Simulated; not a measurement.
# CuSn3, a composed functional: a self-consistent calculation at fixed positions

Program: an electronic-structure code (development build), plane waves with its own PAW datasets. The cell is a known structure type with other elements put in, then strained and with its atoms displaced. It was generated, and needn't be a real material.

## Input

Lengths are in Å, energies in eV and positions fractional. Keys for the starting density, mixing and convergence are left out.

```yaml
crystal:
  lattice:
    - [4.463436, -0.021505, 0.027212]
    - [-0.021505, 4.489348, 0.082089]
    - [0.027212, 0.082089, 4.501219]
  atoms:
    - { symbol: Cu, position: [0.998445, 0.994796, 0.021626], spin: 1.0 }
    - { symbol: Sn, position: [0.994968, 0.475775, 0.509127] }
    - { symbol: Sn, position: [0.521903, 0.0094, 0.493308] }
    - { symbol: Sn, position: [0.506836, 0.510498, 0.01606] }
kpoints:
  mp_grid: { grid: [2, 2, 2], shift: [0, 0, 0] }
magnetization:
  spin_polarized: true
scf:
  occupations: { method: methfessel_paxton, width: 0.109 }
hamiltonian:
  pseudopotentials: { kind: paw }
  xc: { exchange: pbesol, correlation: pbesol, exx: { coeff: 0.236 } }
basis:
  ecutwfc: 420
```

## Result

The hybrid ran on the mesh above. Its free energy and density were then corrected to a 4×4×4 mesh, by adding the change that a PBEsol run showed between the two meshes.

- Free energy: -24514.8211 eV per cell, -6128.7053 eV per atom (its zero depends on the PAW datasets)
- Valence electrons: 61
- k-points at the start of the run: 8
- Spin: collinear
- Total spin moment of the cell: about -0.1 μB

Electrons near each atom are the smooth valence density's integral over a sphere (radii in Å: Cu 1.40, Sn 1.40). The spheres may overlap, only waves up to 11 Å⁻¹ are summed, and the values aren't ionic charges. The spin moments are the program's own, from other spheres that don't overlap.

| Atom | Electrons | Spin moment, μB |
|---|---|---|
| Cu 1 | 18.19 | 0.12 |
| Sn 2 | 12.25 | 0.06 |
| Sn 3 | 12.24 | 0.05 |
| Sn 4 | 12.21 | 0.06 |

Long-wave Fourier components of the smooth valence density, as its integral over the cell times exp(-iG·r), in electrons:

| h k l | d, Å | Re | Im |
|---|---|---|---|
| 0 0 1 | 4.499 | 5.84 | -3.18 |
| 0 1 0 | 4.487 | 6.19 | -0.99 |
| 1 0 0 | 4.463 | 6.16 | 2.41 |
| 0 1 1 | 3.237 | 6.46 | 0.84 |
| 1 0 1 | 3.188 | 6.41 | -1.26 |
| 1 -1 0 | 3.180 | 6.50 | 1.57 |
| 1 0 -1 | 3.149 | 6.23 | -0.57 |
| 1 1 0 | 3.149 | 6.70 | -0.17 |
| 0 1 -1 | 3.120 | 6.13 | 4.80 |
| 1 1 1 | 2.622 | 34.8 | -2.96 |
| 1 -1 -1 | 2.618 | 34.9 | 1.14 |
| 1 -1 1 | 2.576 | 34.3 | -4.19 |
| 1 1 -1 | 2.539 | 33.6 | 2.36 |
| 0 0 2 | 2.249 | 29.9 | -4.72 |

This state isn't known to be the ground state.
